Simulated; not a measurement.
# AgIn, HSE06 with spin-orbit coupling: a self-consistent calculation at fixed positions

Program: an electronic-structure code (development build), plane waves with its own PAW datasets. The cell is a known structure type with other elements put in, then strained and with its atoms displaced. It was generated, and needn't be a real material.

## Input

Lengths are in Å, energies in eV and positions fractional. Keys for the starting density, mixing and convergence are left out.

```yaml
crystal:
  lattice:
    - [3.274852, -0.052766, -0.095926]
    - [-0.052766, 3.249424, -0.047648]
    - [-0.095926, -0.047648, 3.185676]
  atoms:
    - { symbol: Ag, position: [0.998402, 0.95538, 0.968429] }
    - { symbol: In, position: [0.401741, 0.486066, 0.408454] }
kpoints:
  mp_grid: { grid: [3, 3, 3], shift: [0, 0, 0] }
magnetization:
  noncollinear: true
  spin_orbit: true
scf:
  occupations: { method: fermi_dirac, width: 0.126 }
hamiltonian:
  pseudopotentials: { kind: paw_fr }
  xc: hse06
basis:
  ecutwfc: 420
```

## Result

The hybrid ran on the mesh above. Its free energy and density were then corrected to a 6×6×6 mesh, by adding the change that a PBE run showed between the two meshes.

- Free energy: -13191.5095 eV per cell, -6595.7548 eV per atom (its zero depends on the PAW datasets)
- Valence electrons: 32
- k-points at the start of the run: 14
- Spin: spinor wavefunctions, with every site's spin moment under 0.01 μB

Electrons near each atom are the smooth valence density's integral over a sphere (radii in Å: Ag 1.40, In 1.40). The spheres may overlap, only waves up to 11 Å⁻¹ are summed, and the values aren't ionic charges.

| Atom | Electrons |
|---|---|
| Ag 1 | 18.42 |
| In 2 | 11.77 |

Long-wave Fourier components of the smooth valence density, as its integral over the cell times exp(-iG·r), in electrons:

| h k l | d, Å | Re | Im |
|---|---|---|---|
| 1 0 0 | 3.269 | 6.78 | -4.60 |
| 0 1 0 | 3.247 | 4.77 | 2.99 |
| 0 0 1 | 3.180 | 6.24 | -1.75 |
| 1 0 -1 | 2.351 | 15.8 | -1.66 |
| 1 -1 0 | 2.344 | 14.8 | 0.22 |
| 0 1 -1 | 2.308 | 15.0 | -1.85 |
| 1 1 0 | 2.266 | 13.6 | 6.40 |
| 0 1 1 | 2.238 | 12.9 | 7.80 |
| 1 0 1 | 2.214 | 11.3 | 6.97 |
| 1 -1 -1 | 1.905 | 2.53 | -3.32 |
| 1 1 -1 | 1.903 | 3.37 | 0.14 |
| 1 -1 1 | 1.868 | 5.62 | -4.39 |
| 1 1 1 | 1.793 | 5.14 | -0.51 |
| 2 0 0 | 1.635 | 7.13 | 3.33 |

This state isn't known to be the ground state.
